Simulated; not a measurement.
# F6CoCs2, r2SCAN +U: a self-consistent calculation at fixed positions

Program: an electronic-structure code (development build), plane waves with its own PAW datasets. The cell is a known structure type with other elements put in, at an estimated volume. It was generated, and needn't be a real material.

## Input

Lengths are in Å, energies in eV and positions fractional. Keys for the starting density, mixing and convergence are left out.

```yaml
crystal:
  lattice:
    - [0.0, 4.510061, 4.510061]
    - [4.510061, 0.0, 4.510061]
    - [4.510061, 4.510061, 0.0]
  atoms:
    - { symbol: F, position: [0.808, 0.192, 0.192] }
    - { symbol: F, position: [0.192, 0.808, 0.192] }
    - { symbol: F, position: [0.192, 0.808, 0.808] }
    - { symbol: F, position: [0.808, 0.192, 0.808] }
    - { symbol: F, position: [0.192, 0.192, 0.808] }
    - { symbol: F, position: [0.808, 0.808, 0.192] }
    - { symbol: Co, position: [0.0, 0.0, 0.0] }
    - { symbol: Cs, position: [0.25, 0.25, 0.25] }
    - { symbol: Cs, position: [0.75, 0.75, 0.75] }
kpoints:
  mp_grid: { grid: [4, 4, 4], shift: [0.0, 0.0, 0.0] }
magnetization:
  spin_polarized: false
scf:
  occupations: { method: fermi_dirac }
  lower_state_search: "off"
hamiltonian:
  pseudopotentials: { kind: paw }
  xc: r2scan
  hubbard:
    projectors: all-electron-ortho-atomic
    sites: [{ species: Co, l: d, u_eff: 3.22 }]
basis:
  ecutwfc: 500
```

## Result

- Free energy: -21364.7832 eV per cell, -2373.8648 eV per atom (its zero depends on the PAW datasets)
- Energy extrapolated to zero smearing: -21364.6517 eV per cell
- Valence electrons: 77
- k-points at the start of the run: 8
- Spin: not polarised

Electrons near each atom are the smooth valence density's integral over a sphere (radii in Å: F 0.96, Co 1.39, Cs 1.40). The spheres may overlap, only waves up to 11 Å⁻¹ are summed, and the values aren't ionic charges.

| Atom | Electrons |
|---|---|
| F 1 | 6.76 |
| F 2 | 6.76 |
| F 3 | 6.76 |
| F 4 | 6.76 |
| F 5 | 6.76 |
| F 6 | 6.76 |
| Co 7 | 19.98 |
| Cs 8 | 6.68 |
| Cs 9 | 6.68 |

Eigenvalues of the Hubbard occupation matrices (for one spin):

- Co 7 3d: 0.36 0.36 0.91 0.91 0.91

Long-wave Fourier components of the smooth valence density, as its integral over the cell times exp(-iG·r), in electrons:

| h k l | d, Å | Re | Im |
|---|---|---|---|
| 0 0 1 | 5.208 | 28.8 | 0.00 |
| 0 1 0 | 5.208 | 28.8 | 0.00 |
| 1 0 0 | 5.208 | 28.8 | 0.00 |
| 1 1 1 | 5.208 | 28.8 | 0.00 |
| 0 1 1 | 4.510 | 19.6 | 0.00 |
| 1 0 1 | 4.510 | 19.6 | 0.00 |
| 1 1 0 | 4.510 | 19.6 | 0.00 |
| 0 1 -1 | 3.189 | 13.7 | 0.00 |
| 1 0 -1 | 3.189 | 13.7 | 0.00 |
| 1 1 2 | 3.189 | 13.7 | 0.00 |
| 1 -1 0 | 3.189 | 13.7 | 0.00 |
| 1 2 1 | 3.189 | 13.7 | 0.00 |
| 2 1 1 | 3.189 | 13.7 | 0.00 |
| 0 1 2 | 2.720 | 9.80 | 0.00 |

This state isn't known to be the ground state.
